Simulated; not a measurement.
# Li2Ca2In2Se8, PBEsol: a self-consistent calculation at fixed positions

Program: an electronic-structure code (development build), plane waves with its own PAW datasets. The cell is a known structure type with other elements put in, at an estimated volume. It was generated, and needn't be a real material.

## Input

Lengths are in Å, energies in eV and positions fractional. Keys for the starting density, mixing and convergence are left out.

```yaml
crystal:
  lattice:
    - [-10.57685, 0.0, 0.0]
    - [0.0, -5.216204, 3.251626]
    - [0.0, 5.216204, 3.251626]
  atoms:
    - { symbol: Li, position: [0.5, 0.608, 0.608] }
    - { symbol: Li, position: [0.0, 0.608, 0.608] }
    - { symbol: Ca, position: [0.5, 0.1139, 0.1139] }
    - { symbol: Ca, position: [0.0, 0.1139, 0.1139] }
    - { symbol: In, position: [0.25, 0.4124, 0.8548] }
    - { symbol: In, position: [0.75, 0.8548, 0.4124] }
    - { symbol: Se, position: [0.75, 0.9205, 0.7949] }
    - { symbol: Se, position: [0.25, 0.7949, 0.9205] }
    - { symbol: Se, position: [0.25, 0.4136, 0.2176] }
    - { symbol: Se, position: [0.75, 0.2176, 0.4136] }
    - { symbol: Se, position: [0.5797, 0.6631, 0.2139] }
    - { symbol: Se, position: [0.4203, 0.2139, 0.6631] }
    - { symbol: Se, position: [0.9203, 0.6631, 0.2139] }
    - { symbol: Se, position: [0.0797, 0.2139, 0.6631] }
kpoints:
  mp_grid: { grid: [2, 3, 3], shift: [0.0, 0.5, 0.5] }
magnetization:
  spin_polarized: false
scf:
  occupations: { method: fermi_dirac }
  lower_state_search: "off"
hamiltonian:
  pseudopotentials: { kind: paw }
  xc: pbesol
basis:
  ecutwfc: 420
```

## Result

- Free energy: -58439.9285 eV per cell, -4174.2806 eV per atom (its zero depends on the PAW datasets)
- Energy extrapolated to zero smearing: -58439.7180 eV per cell
- Valence electrons: 180
- k-points at the start of the run: 8
- Spin: not polarised

Electrons near each atom are the smooth valence density's integral over a sphere (radii in Å: Li 1.40, Ca 1.40, In 1.40, Se 1.40). The spheres may overlap, only waves up to 11 Å⁻¹ are summed, and the values aren't ionic charges.

| Atom | Electrons |
|---|---|
| Li 1 | 2.42 |
| Li 2 | 2.42 |
| Ca 3 | 8.35 |
| Ca 4 | 8.35 |
| In 5 | 12.57 |
| In 6 | 12.57 |
| Se 7 | 15.16 |
| Se 8 | 15.16 |
| Se 9 | 15.12 |
| Se 10 | 15.12 |
| Se 11 | 15.18 |
| Se 12 | 15.18 |
| Se 13 | 15.18 |
| Se 14 | 15.18 |

Long-wave Fourier components of the smooth valence density, as its integral over the cell times exp(-iG·r), in electrons:

| h k l | d, Å | Re | Im |
|---|---|---|---|
| 0 0 1 | 5.519 | 4.44 | -8.81 |
| 0 1 0 | 5.519 | 4.44 | -8.81 |
| 2 0 0 | 5.288 | -26.7 | 0.00 |
| 0 1 -1 | 5.216 | -23.6 | 0.00 |
| 1 0 1 | 4.893 | 24.5 | -27.7 |
| 1 0 -1 | 4.893 | -24.5 | -27.7 |
| 1 1 0 | 4.893 | -24.5 | 27.7 |
| 1 -1 0 | 4.893 | 24.5 | 27.7 |
| 1 1 -1 | 4.678 | 8.90 | 0.00 |
| 1 -1 1 | 4.678 | -8.90 | 0.00 |
| 2 0 1 | 3.818 | -1.30 | -9.52 |
| 2 0 -1 | 3.818 | -1.30 | 9.52 |
| 2 1 0 | 3.818 | -1.30 | -9.52 |
| 2 -1 0 | 3.818 | -1.30 | 9.52 |

This state isn't known to be the ground state.
